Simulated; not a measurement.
# BaInGeH, Hartree-Fock: a self-consistent calculation at fixed positions

Program: an electronic-structure code (development build), plane waves with its own PAW datasets. The cell is a known structure type with other elements put in, at an estimated volume. It was generated, and needn't be a real material.

## Input

Lengths are in Å, energies in eV and positions fractional. Keys for the starting density, mixing and convergence are left out.

```yaml
crystal:
  lattice:
    - [2.278016, 3.945637, 0.0]
    - [-2.278016, 3.945637, 0.0]
    - [0.0, 0.0, 5.4696]
  atoms:
    - { symbol: Ba, position: [0.0, 0.0, 0.0] }
    - { symbol: In, position: [0.66667, 0.66666, 0.5395] }
    - { symbol: Ge, position: [0.33333, 0.33334, 0.4551] }
    - { symbol: H, position: [0.66667, 0.66666, 0.8703] }
kpoints:
  mp_grid: { grid: [3, 3, 2], shift: [0, 0, 0] }
magnetization:
  spin_polarized: false
scf:
  occupations: { method: gaussian, width: 0.0446 }
hamiltonian:
  pseudopotentials: { kind: paw }
  xc: hf
basis:
  ecutwfc: 420
```

## Result

The hybrid ran on the mesh above. Its free energy and density were then corrected to a 5×5×4 mesh, by adding the change that a PBE run showed between the two meshes.

- Free energy: -15695.2465 eV per cell, -3923.8116 eV per atom (its zero depends on the PAW datasets)
- Valence electrons: 38
- k-points at the start of the run: 6
- Spin: not polarised

Electrons near each atom are the smooth valence density's integral over a sphere (radii in Å: Ba 1.40, In 1.40, Ge 1.40, H 0.66). The spheres may overlap, only waves up to 11 Å⁻¹ are summed, and the values aren't ionic charges.

| Atom | Electrons |
|---|---|
| Ba 1 | 7.29 |
| In 2 | 11.56 |
| Ge 3 | 12.99 |
| H 4 | 0.72 |

Long-wave Fourier components of the smooth valence density, as its integral over the cell times exp(-iG·r), in electrons:

| h k l | d, Å | Re | Im |
|---|---|---|---|
| 0 0 1 | 5.470 | -14.9 | -0.16 |
| 0 1 0 | 3.946 | -5.70 | -1.02 |
| 1 0 0 | 3.946 | -5.70 | -1.02 |
| 1 1 0 | 3.946 | -5.70 | 1.02 |
| 0 1 1 | 3.200 | 7.50 | 2.32 |
| 0 1 -1 | 3.200 | 16.9 | 2.03 |
| 1 0 1 | 3.200 | 7.50 | 2.32 |
| 1 0 -1 | 3.200 | 16.9 | 2.03 |
| 1 1 1 | 3.200 | 16.9 | -2.03 |
| 1 1 -1 | 3.200 | 7.50 | -2.32 |
| 0 0 2 | 2.735 | 16.5 | 2.29 |
| 1 2 0 | 2.278 | 16.0 | 0.00 |
| 1 -1 0 | 2.278 | 16.0 | 0.00 |
| 2 1 0 | 2.278 | 16.0 | 0.00 |

This state isn't known to be the ground state.
